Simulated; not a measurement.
# RbLuO2, HSE06: a self-consistent calculation at fixed positions

Program: an electronic-structure code (development build), plane waves with its own PAW datasets. The cell is strained, with displaced atoms. It was generated, and needn't be a real material.

## Input

Lengths are in Å, energies in eV and positions fractional. Keys for the starting density, mixing and convergence are left out.

```yaml
crystal:
  lattice:
    - [3.485377, -0.0357, 0.009462]
    - [-1.773606, 2.992021, -0.009294]
    - [0.038376, -1.99267, 6.633521]
  atoms:
    - { symbol: Rb, position: [0.03738, 0.006529, 0.998996] }
    - { symbol: Lu, position: [0.490642, 0.008729, 0.492899] }
    - { symbol: O, position: [0.248368, 0.468916, 0.674065] }
    - { symbol: O, position: [0.775668, 0.578079, 0.328418] }
kpoints:
  mp_grid: { grid: [4, 4, 2], shift: [0, 0, 0] }
magnetization:
  spin_polarized: false
scf:
  occupations: { method: fermi_dirac }
hamiltonian:
  pseudopotentials: { kind: paw }
  xc: hse06
basis:
  ecutwfc: 420
```

## Result

The hybrid ran on the mesh above. Its free energy and density were then corrected to a 6×6×3 mesh, by adding the change that a PBE run showed between the two meshes.

- Free energy: -19142.2285 eV per cell, -4785.5571 eV per atom (its zero depends on the PAW datasets)
- Valence electrons: 46
- k-points at the start of the run: 20
- Spin: not polarised

Electrons near each atom are the smooth valence density's integral over a sphere (radii in Å: Rb 1.40, Lu 1.40, O 0.95). The spheres may overlap, only waves up to 11 Å⁻¹ are summed, and the values aren't ionic charges.

| Atom | Electrons |
|---|---|
| Rb 1 | 7.51 |
| Lu 2 | 22.95 |
| O 3 | 5.68 |
| O 4 | 5.71 |

Long-wave Fourier components of the smooth valence density, as its integral over the cell times exp(-iG·r), in electrons:

| h k l | d, Å | Re | Im |
|---|---|---|---|
| 0 0 1 | 6.630 | -20.7 | -0.89 |
| 0 0 2 | 3.315 | 17.1 | 1.76 |
| 1 -1 0 | 2.997 | -10.6 | -2.58 |
| 1 0 0 | 2.948 | -12.2 | -2.00 |
| 0 1 -1 | 2.942 | -11.5 | 1.31 |
| 1 -1 1 | 2.907 | 11.8 | 1.34 |
| 1 0 -1 | 2.852 | 12.3 | -0.13 |
| 0 1 0 | 2.847 | 12.2 | 0.16 |
| 1 -1 -1 | 2.583 | 25.0 | 0.90 |
| 1 0 1 | 2.560 | 25.6 | 0.28 |
| 0 1 -2 | 2.555 | 25.3 | -3.28 |
| 1 -1 2 | 2.420 | -6.75 | -3.27 |
| 1 0 -2 | 2.381 | -6.21 | -0.60 |
| 0 1 1 | 2.378 | -6.46 | -0.81 |

This state isn't known to be the ground state.
